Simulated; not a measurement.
# Fe2BeB2, a composed functional: a self-consistent calculation at fixed positions

Program: an electronic-structure code (development build), plane waves with its own PAW datasets. The cell is a known structure type with other elements put in, then strained and with its atoms displaced. It was generated, and needn't be a real material.

## Input

Lengths are in Å, energies in eV and positions fractional. Keys for the starting density, mixing and convergence are left out.

```yaml
crystal:
  lattice:
    - [2.741574, 0.060671, 0.018769]
    - [1.256585, -5.284557, -0.092617]
    - [-0.018349, -0.052976, -2.7708]
  atoms:
    - { symbol: Fe, position: [0.167771, 0.725686, 0.989171] }
    - { symbol: Fe, position: [0.846411, 0.290365, 0.976225] }
    - { symbol: Be, position: [0.477211, 0.011659, 0.488339] }
    - { symbol: B, position: [0.717392, 0.579787, 0.520428] }
    - { symbol: B, position: [0.263585, 0.397691, 0.485307] }
kpoints:
  mp_grid: { grid: [7, 4, 6], shift: [0.5, 0.0, 0.0] }
magnetization:
  spin_polarized: false
scf:
  occupations: { method: fermi_dirac, width: 0.01 }
  lower_state_search: "off"
hamiltonian:
  pseudopotentials: { kind: paw }
  xc: { exchange: { b88: 0.44, rpbe: 0.56 }, correlation: pbe }
basis:
  ecutwfc: 420
```

## Result

- Free energy: -9380.5384 eV per cell, -1876.1077 eV per atom (its zero depends on the PAW datasets)
- Energy extrapolated to zero smearing: -9380.5378 eV per cell
- Valence electrons: 40
- k-points at the start of the run: 86
- Spin: not polarised

Electrons near each atom are the smooth valence density's integral over a sphere (radii in Å: Fe 1.40, Be 1.31, B 1.15). The spheres may overlap, only waves up to 11 Å⁻¹ are summed, and the values aren't ionic charges.

| Atom | Electrons |
|---|---|
| Fe 1 | 16.50 |
| Fe 2 | 16.89 |
| Be 3 | 2.19 |
| B 4 | 3.72 |
| B 5 | 3.78 |

Long-wave Fourier components of the smooth valence density, as its integral over the cell times exp(-iG·r), in electrons:

| h k l | d, Å | Re | Im |
|---|---|---|---|
| 0 1 0 | 5.308 | -8.29 | -0.09 |
| 0 0 1 | 2.769 | 18.8 | 2.43 |
| 1 0 0 | 2.681 | 10.6 | -0.60 |
| 0 2 0 | 2.654 | -18.0 | 2.07 |
| 1 1 0 | 2.625 | 13.8 | -1.65 |
| 0 1 1 | 2.494 | -2.01 | -0.12 |
| 0 1 -1 | 2.418 | -3.34 | 0.98 |
| 1 -1 0 | 2.213 | -16.5 | -0.14 |
| 1 2 0 | 2.122 | -13.5 | 2.38 |
| 0 2 1 | 1.953 | -15.6 | -0.16 |
| 1 0 -1 | 1.947 | 9.37 | -1.37 |
| 1 1 -1 | 1.907 | 11.1 | -2.19 |
| 1 0 1 | 1.906 | 7.87 | 0.52 |
| 1 1 1 | 1.903 | 12.4 | 0.22 |

This state isn't known to be the ground state.
